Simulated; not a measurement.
# Ti2O2, r2SCAN: a self-consistent calculation at fixed positions

Program: an electronic-structure code (development build), plane waves with its own PAW datasets. The cell is a known structure type with other elements put in, at an estimated volume. It was generated, and needn't be a real material.

## Input

Lengths are in Å, energies in eV and positions fractional. Keys for the starting density, mixing and convergence are left out.

```yaml
crystal:
  lattice:
    - [4.45647603, 2.22823801, 2.22823801]
    - [2.22823801, 4.45647603, 2.22823801]
    - [2.22823801, 2.22823801, 4.45647603]
  atoms:
    - { symbol: Ti, position: [0.0, 0.0, 0.0], spin: 2.0 }
    - { symbol: Ti, position: [0.5, 0.5, 0.5], spin: -2.0 }
    - { symbol: O, position: [0.25, 0.25, 0.25] }
    - { symbol: O, position: [0.75, 0.75, 0.75] }
kpoints:
  mp_grid: { grid: [7, 7, 7], shift: [0.5, 0.5, 0.5] }
magnetization:
  spin_polarized: true
scf:
  occupations: { method: fermi_dirac, width: 0.0207 }
hamiltonian:
  pseudopotentials: { kind: paw }
  xc: r2scan
basis:
  ecutwfc: 500
```

## Result

- Free energy: -6150.5257 eV per cell, -1537.6314 eV per atom (its zero depends on the PAW datasets)
- Energy extrapolated to zero smearing: -6150.5239 eV per cell
- Valence electrons: 36
- k-points at the start of the run: 44
- Spin: collinear
- Total spin moment of the cell: about 0.0 μB

Electrons near each atom are the smooth valence density's integral over a sphere (radii in Å: Ti 1.40, O 0.95). The spheres may overlap, only waves up to 11 Å⁻¹ are summed, and the values aren't ionic charges. The spin moments are the program's own, from other spheres that don't overlap.

| Atom | Electrons | Spin moment, μB |
|---|---|---|
| Ti 1 | 11.02 | 1.10 |
| Ti 2 | 11.02 | -1.10 |
| O 3 | 5.74 | 0.00 |
| O 4 | 5.74 | 0.00 |

Long-wave Fourier components of the smooth valence density, as its integral over the cell times exp(-iG·r), in electrons:

| h k l | d, Å | Re | Im |
|---|---|---|---|
| 0 1 1 | 2.573 | 4.89 | 0.00 |
| 1 0 1 | 2.573 | 4.89 | 0.00 |
| 1 1 0 | 2.573 | 4.89 | 0.00 |
| 2 2 2 | 2.573 | 4.90 | 0.00 |
| 1 2 1 | 2.228 | 18.1 | 0.00 |
| 1 1 2 | 2.228 | 18.1 | 0.00 |
| 2 1 1 | 2.228 | 18.1 | 0.00 |
| 0 1 -1 | 1.576 | 10.7 | 0.00 |
| 1 0 -1 | 1.576 | 10.7 | 0.00 |
| 1 -1 0 | 1.576 | 10.7 | 0.00 |
| 3 3 2 | 1.576 | 10.7 | 0.00 |
| 2 3 3 | 1.576 | 10.7 | 0.00 |
| 3 2 3 | 1.576 | 10.7 | 0.00 |
| 0 0 2 | 1.344 | 1.92 | 0.00 |

This state isn't known to be the ground state.
